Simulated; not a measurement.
# F6CaYRb2, r2SCAN: a self-consistent calculation at fixed positions

Program: an electronic-structure code (development build), plane waves with its own PAW datasets. The cell is a known structure type with other elements put in, at an estimated volume. It was generated, and needn't be a real material.

## Input

Lengths are in Å, energies in eV and positions fractional. Keys for the starting density, mixing and convergence are left out.

```yaml
crystal:
  lattice:
    - [0.0, 4.513273, 4.513273]
    - [4.513273, 0.0, 4.513273]
    - [4.513273, 4.513273, 0.0]
  atoms:
    - { symbol: F, position: [0.756, 0.244, 0.244] }
    - { symbol: F, position: [0.244, 0.756, 0.244] }
    - { symbol: F, position: [0.244, 0.756, 0.756] }
    - { symbol: F, position: [0.756, 0.244, 0.756] }
    - { symbol: F, position: [0.244, 0.244, 0.756] }
    - { symbol: F, position: [0.756, 0.756, 0.244] }
    - { symbol: Ca, position: [0.5, 0.5, 0.5] }
    - { symbol: "Y", position: [0.0, 0.0, 0.0] }
    - { symbol: Rb, position: [0.25, 0.25, 0.25] }
    - { symbol: Rb, position: [0.75, 0.75, 0.75] }
kpoints:
  mp_grid: { grid: [4, 4, 4], shift: [0.0, 0.0, 0.0] }
magnetization:
  spin_polarized: false
scf:
  occupations: { method: fermi_dirac }
  lower_state_search: "off"
hamiltonian:
  pseudopotentials: { kind: paw }
  xc: r2scan
basis:
  ecutwfc: 500
```

## Result

- Free energy: -17113.4977 eV per cell, -1711.3498 eV per atom (its zero depends on the PAW datasets)
- Energy extrapolated to zero smearing: -17113.4431 eV per cell
- Valence electrons: 81
- k-points at the start of the run: 8
- Spin: not polarised

Electrons near each atom are the smooth valence density's integral over a sphere (radii in Å: F 0.96, Ca 1.40, Y 1.40, Rb 1.40). The spheres may overlap, only waves up to 11 Å⁻¹ are summed, and the values aren't ionic charges.

| Atom | Electrons |
|---|---|
| F 1 | 6.75 |
| F 2 | 6.75 |
| F 3 | 6.75 |
| F 4 | 6.75 |
| F 5 | 6.75 |
| F 6 | 6.75 |
| Ca 7 | 8.50 |
| Y 8 | 9.00 |
| Rb 9 | 7.46 |
| Rb 10 | 7.46 |

Long-wave Fourier components of the smooth valence density, as its integral over the cell times exp(-iG·r), in electrons:

| h k l | d, Å | Re | Im |
|---|---|---|---|
| 0 0 1 | 5.212 | 1.76 | 0.00 |
| 0 1 0 | 5.212 | 1.76 | 0.00 |
| 1 0 0 | 5.212 | 1.76 | 0.00 |
| 1 1 1 | 5.212 | 1.76 | 0.00 |
| 0 1 1 | 4.513 | 15.3 | 0.00 |
| 1 0 1 | 4.513 | 15.3 | 0.00 |
| 1 1 0 | 4.513 | 15.3 | 0.00 |
| 1 2 1 | 3.191 | 9.06 | 0.00 |
| 2 1 1 | 3.191 | 9.06 | 0.00 |
| 0 1 -1 | 3.191 | 9.06 | 0.00 |
| 1 0 -1 | 3.191 | 9.06 | 0.00 |
| 1 1 2 | 3.191 | 9.06 | 0.00 |
| 1 -1 0 | 3.191 | 9.06 | 0.00 |
| 1 1 -1 | 2.722 | -0.86 | 0.00 |

This state isn't known to be the ground state.
